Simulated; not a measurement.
# NbKO3, r2SCAN: a self-consistent calculation at fixed positions

Program: an electronic-structure code (development build), plane waves with its own PAW datasets. The cell is a known structure type with other elements put in, at an estimated volume. It was generated, and needn't be a real material.

## Input

Lengths are in Å, energies in eV and positions fractional. Keys for the starting density, mixing and convergence are left out.

```yaml
crystal:
  lattice:
    - [4.224302, 0.0, 0.0]
    - [0.0, 4.224302, 0.0]
    - [0.0, 0.0, 4.224302]
  atoms:
    - { symbol: Nb, position: [0.5, 0.5, 0.5] }
    - { symbol: K, position: [0.0, 0.0, 0.0] }
    - { symbol: O, position: [0.5, 0.5, 0.0] }
    - { symbol: O, position: [0.0, 0.5, 0.5] }
    - { symbol: O, position: [0.5, 0.0, 0.5] }
kpoints:
  mp_grid: { grid: [4, 4, 4], shift: [0.0, 0.0, 0.0] }
magnetization:
  spin_polarized: false
scf:
  occupations: { method: fermi_dirac, width: 0.034 }
  lower_state_search: "off"
hamiltonian:
  pseudopotentials: { kind: paw }
  xc: r2scan
basis:
  ecutwfc: 500
```

## Result

- Free energy: -7816.9328 eV per cell, -1563.3866 eV per atom (its zero depends on the PAW datasets)
- Energy extrapolated to zero smearing: -7816.9328 eV per cell
- Valence electrons: 40
- k-points at the start of the run: 10
- Spin: not polarised

Electrons near each atom are the smooth valence density's integral over a sphere (radii in Å: Nb 1.40, K 1.40, O 0.95). The spheres may overlap, only waves up to 11 Å⁻¹ are summed, and the values aren't ionic charges.

| Atom | Electrons |
|---|---|
| Nb 1 | 11.14 |
| K 2 | 7.85 |
| O 3 | 5.66 |
| O 4 | 5.66 |
| O 5 | 5.66 |

Long-wave Fourier components of the smooth valence density, as its integral over the cell times exp(-iG·r), in electrons:

| h k l | d, Å | Re | Im |
|---|---|---|---|
| 0 0 1 | 4.224 | -7.51 | 0.00 |
| 0 1 0 | 4.224 | -7.51 | 0.00 |
| 1 0 0 | 4.224 | -7.51 | 0.00 |
| 0 1 1 | 2.987 | 6.97 | 0.00 |
| 0 1 -1 | 2.987 | 6.97 | 0.00 |
| 1 0 1 | 2.987 | 6.97 | 0.00 |
| 1 0 -1 | 2.987 | 6.97 | 0.00 |
| 1 1 0 | 2.987 | 6.97 | 0.00 |
| 1 -1 0 | 2.987 | 6.97 | 0.00 |
| 1 1 1 | 2.439 | 10.4 | 0.00 |
| 1 1 -1 | 2.439 | 10.4 | 0.00 |
| 1 -1 1 | 2.439 | 10.4 | 0.00 |
| 1 -1 -1 | 2.439 | 10.4 | 0.00 |
| 0 0 2 | 2.112 | 17.1 | 0.00 |

This state isn't known to be the ground state.
